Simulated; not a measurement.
# Cs2Cl6Mn, r2SCAN: a self-consistent calculation at fixed positions

Program: an electronic-structure code (development build), plane waves with its own PAW datasets. The cell is a known structure type with other elements put in, at an estimated volume. It was generated, and needn't be a real material.

## Input

Lengths are in Å, energies in eV and positions fractional. Keys for the starting density, mixing and convergence are left out.

```yaml
crystal:
  lattice:
    - [0.0, 4.954771, 4.954771]
    - [4.954771, 0.0, 4.954771]
    - [4.954771, 4.954771, 0.0]
  atoms:
    - { symbol: Cs, position: [0.25, 0.25, 0.25] }
    - { symbol: Cs, position: [0.75, 0.75, 0.75] }
    - { symbol: Cl, position: [0.768, 0.232, 0.232] }
    - { symbol: Cl, position: [0.232, 0.768, 0.232] }
    - { symbol: Cl, position: [0.232, 0.768, 0.768] }
    - { symbol: Cl, position: [0.768, 0.232, 0.768] }
    - { symbol: Cl, position: [0.232, 0.232, 0.768] }
    - { symbol: Cl, position: [0.768, 0.768, 0.232] }
    - { symbol: Mn, position: [0.0, 0.0, 0.0] }
kpoints:
  mp_grid: { grid: [3, 3, 3], shift: [0.0, 0.0, 0.0] }
magnetization:
  spin_polarized: false
scf:
  occupations: { method: fermi_dirac }
  lower_state_search: "off"
hamiltonian:
  pseudopotentials: { kind: paw }
  xc: r2scan
basis:
  ecutwfc: 500
```

## Result

- Free energy: -21790.2424 eV per cell, -2421.1380 eV per atom (its zero depends on the PAW datasets)
- Energy extrapolated to zero smearing: -21790.0501 eV per cell
- Valence electrons: 75
- k-points at the start of the run: 4
- Spin: not polarised

Electrons near each atom are the smooth valence density's integral over a sphere (radii in Å: Cs 1.40, Cl 1.28, Mn 1.40). The spheres may overlap, only waves up to 11 Å⁻¹ are summed, and the values aren't ionic charges.

| Atom | Electrons |
|---|---|
| Cs 1 | 6.70 |
| Cs 2 | 6.70 |
| Cl 3 | 6.21 |
| Cl 4 | 6.21 |
| Cl 5 | 6.21 |
| Cl 6 | 6.21 |
| Cl 7 | 6.21 |
| Cl 8 | 6.21 |
| Mn 9 | 14.66 |

Long-wave Fourier components of the smooth valence density, as its integral over the cell times exp(-iG·r), in electrons:

| h k l | d, Å | Re | Im |
|---|---|---|---|
| 0 0 1 | 5.721 | 17.1 | 0.00 |
| 0 1 0 | 5.721 | 17.1 | 0.00 |
| 1 0 0 | 5.721 | 17.1 | 0.00 |
| 1 1 1 | 5.721 | 17.1 | 0.00 |
| 0 1 1 | 4.955 | 12.3 | 0.00 |
| 1 0 1 | 4.955 | 12.3 | 0.00 |
| 1 1 0 | 4.955 | 12.3 | 0.00 |
| 0 1 -1 | 3.504 | 10.8 | 0.00 |
| 1 0 -1 | 3.504 | 10.8 | 0.00 |
| 1 1 2 | 3.504 | 10.8 | 0.00 |
| 1 2 1 | 3.504 | 10.8 | 0.00 |
| 1 -1 0 | 3.504 | 10.8 | 0.00 |
| 2 1 1 | 3.504 | 10.8 | 0.00 |
| 0 1 2 | 2.988 | 9.43 | 0.00 |

This state isn't known to be the ground state.
